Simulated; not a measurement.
# Ni2Cl2, HSE06: a self-consistent calculation at fixed positions

Program: an electronic-structure code (development build), plane waves with its own PAW datasets. The cell is a known structure type with other elements put in, at an estimated volume. It was generated, and needn't be a real material.

## Input

Lengths are in Å, energies in eV and positions fractional. Keys for the starting density, mixing and convergence are left out.

```yaml
crystal:
  lattice:
    - [3.41853187, 0.0, 0.0]
    - [-1.70926593, 2.96054025, 0.0]
    - [0.0, 0.0, 5.91426343]
  atoms:
    - { symbol: Ni, position: [0.0, 0.0, 0.0], spin: 2.0 }
    - { symbol: Ni, position: [0.0, 0.0, 0.5], spin: -2.0 }
    - { symbol: Cl, position: [0.33333, 0.66667, 0.25] }
    - { symbol: Cl, position: [0.66666, 0.33333, 0.75] }
kpoints:
  mp_grid: { grid: [6, 6, 3], shift: [0, 0, 0] }
magnetization:
  spin_polarized: true
scf:
  occupations: { method: fermi_dirac }
hamiltonian:
  pseudopotentials: { kind: paw }
  xc: hse06
basis:
  ecutwfc: 420
```

## Result

- Free energy: -13837.5689 eV per cell, -3459.3922 eV per atom (its zero depends on the PAW datasets)
- Energy extrapolated to zero smearing: -13837.5689 eV per cell
- Valence electrons: 50
- k-points at the start of the run: 17
- Spin: collinear
- Total spin moment of the cell: about 0.0 μB

Electrons near each atom are the smooth valence density's integral over a sphere (radii in Å: Ni 1.38, Cl 1.28). The spheres may overlap, only waves up to 11 Å⁻¹ are summed, and the values aren't ionic charges. The spin moments are the program's own, from other spheres that don't overlap.

| Atom | Electrons | Spin moment, μB |
|---|---|---|
| Ni 1 | 17.36 | 0.94 |
| Ni 2 | 17.36 | -0.94 |
| Cl 3 | 6.41 | 0.00 |
| Cl 4 | 6.41 | 0.00 |

Long-wave Fourier components of the smooth valence density, as its integral over the cell times exp(-iG·r), in electrons:

| h k l | d, Å | Re | Im |
|---|---|---|---|
| 1 0 0 | 2.961 | 23.7 | 0.00 |
| 0 1 0 | 2.961 | 23.8 | 0.00 |
| 1 -1 0 | 2.961 | 23.7 | 0.00 |
| 0 0 2 | 2.957 | 20.3 | 0.00 |
| 0 1 1 | 2.647 | 5.04 | 0.00 |
| 0 1 -1 | 2.647 | -5.04 | 0.00 |
| 1 0 1 | 2.647 | -4.89 | 0.00 |
| 1 0 -1 | 2.647 | 4.89 | 0.00 |
| 1 -1 1 | 2.647 | 4.89 | 0.00 |
| 1 -1 -1 | 2.647 | -4.89 | 0.00 |
| 0 1 2 | 2.092 | 23.7 | 0.00 |
| 0 1 -2 | 2.092 | 23.7 | 0.00 |
| 1 0 2 | 2.092 | 23.6 | 0.00 |
| 1 0 -2 | 2.092 | 23.6 | 0.00 |

This state isn't known to be the ground state.
